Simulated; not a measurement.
# Hf2Si2S2, r2SCAN: a self-consistent calculation at fixed positions

Program: an electronic-structure code (development build), plane waves with its own PAW datasets. The cell is a known structure type with other elements put in, then strained and with its atoms displaced. It was generated, and needn't be a real material.

## Input

Lengths are in Å, energies in eV and positions fractional. Keys for the starting density, mixing and convergence are left out.

```yaml
crystal:
  lattice:
    - [3.58614, -0.005639, -0.002706]
    - [-0.005639, 3.548362, -0.018242]
    - [-0.006202, -0.04181, 8.183009]
  atoms:
    - { symbol: Hf, position: [0.036603, 0.452665, 0.234879] }
    - { symbol: Hf, position: [0.529858, 0.006274, 0.743229] }
    - { symbol: Si, position: [0.964754, 0.995851, 0.998859] }
    - { symbol: Si, position: [0.506238, 0.49681, 0.986008] }
    - { symbol: S, position: [0.909598, 0.497596, 0.618979] }
    - { symbol: S, position: [0.471589, 0.028393, 0.390696] }
kpoints:
  mp_grid: { grid: [5, 5, 3], shift: [0.5, 0.5, 0.5] }
magnetization:
  spin_polarized: false
scf:
  occupations: { method: fermi_dirac }
  lower_state_search: "off"
hamiltonian:
  pseudopotentials: { kind: paw }
  xc: r2scan
basis:
  ecutwfc: 500
```

## Result

- Free energy: -34561.7031 eV per cell, -5760.2838 eV per atom (its zero depends on the PAW datasets)
- Energy extrapolated to zero smearing: -34561.6824 eV per cell
- Valence electrons: 72
- k-points at the start of the run: 38
- Spin: not polarised

Electrons near each atom are the smooth valence density's integral over a sphere (radii in Å: Hf 1.40, Si 1.40, S 1.32). The spheres may overlap, only waves up to 11 Å⁻¹ are summed, and the values aren't ionic charges.

| Atom | Electrons |
|---|---|
| Hf 1 | 24.00 |
| Hf 2 | 24.12 |
| Si 3 | 3.82 |
| Si 4 | 3.80 |
| S 5 | 5.50 |
| S 6 | 5.39 |

Long-wave Fourier components of the smooth valence density, as the integral over the cell of the density times exp(-iG·r), in electrons:

| h k l | d, Å | Re | Im |
|---|---|---|---|
| 0 0 1 | 8.183 | -0.03 | 0.66 |
| 0 0 2 | 4.091 | -35.4 | -5.28 |
| 1 0 0 | 3.586 | -0.70 | 0.91 |
| 0 1 0 | 3.548 | 0.79 | -7.06 |
| 1 0 -1 | 3.286 | 12.1 | 31.3 |
| 1 0 1 | 3.283 | -6.30 | -33.2 |
| 0 1 -1 | 3.268 | 2.44 | -31.7 |
| 0 1 1 | 3.243 | -7.44 | 31.4 |
| 0 0 3 | 2.728 | 1.21 | -0.62 |
| 1 0 -2 | 2.699 | -1.03 | 6.61 |
| 1 0 2 | 2.695 | 1.25 | -4.99 |
| 0 1 -2 | 2.694 | -0.10 | -0.60 |
| 0 1 2 | 2.667 | -1.29 | 10.9 |
| 1 -1 0 | 2.526 | -30.4 | 8.48 |

This state isn't known to be the ground state.
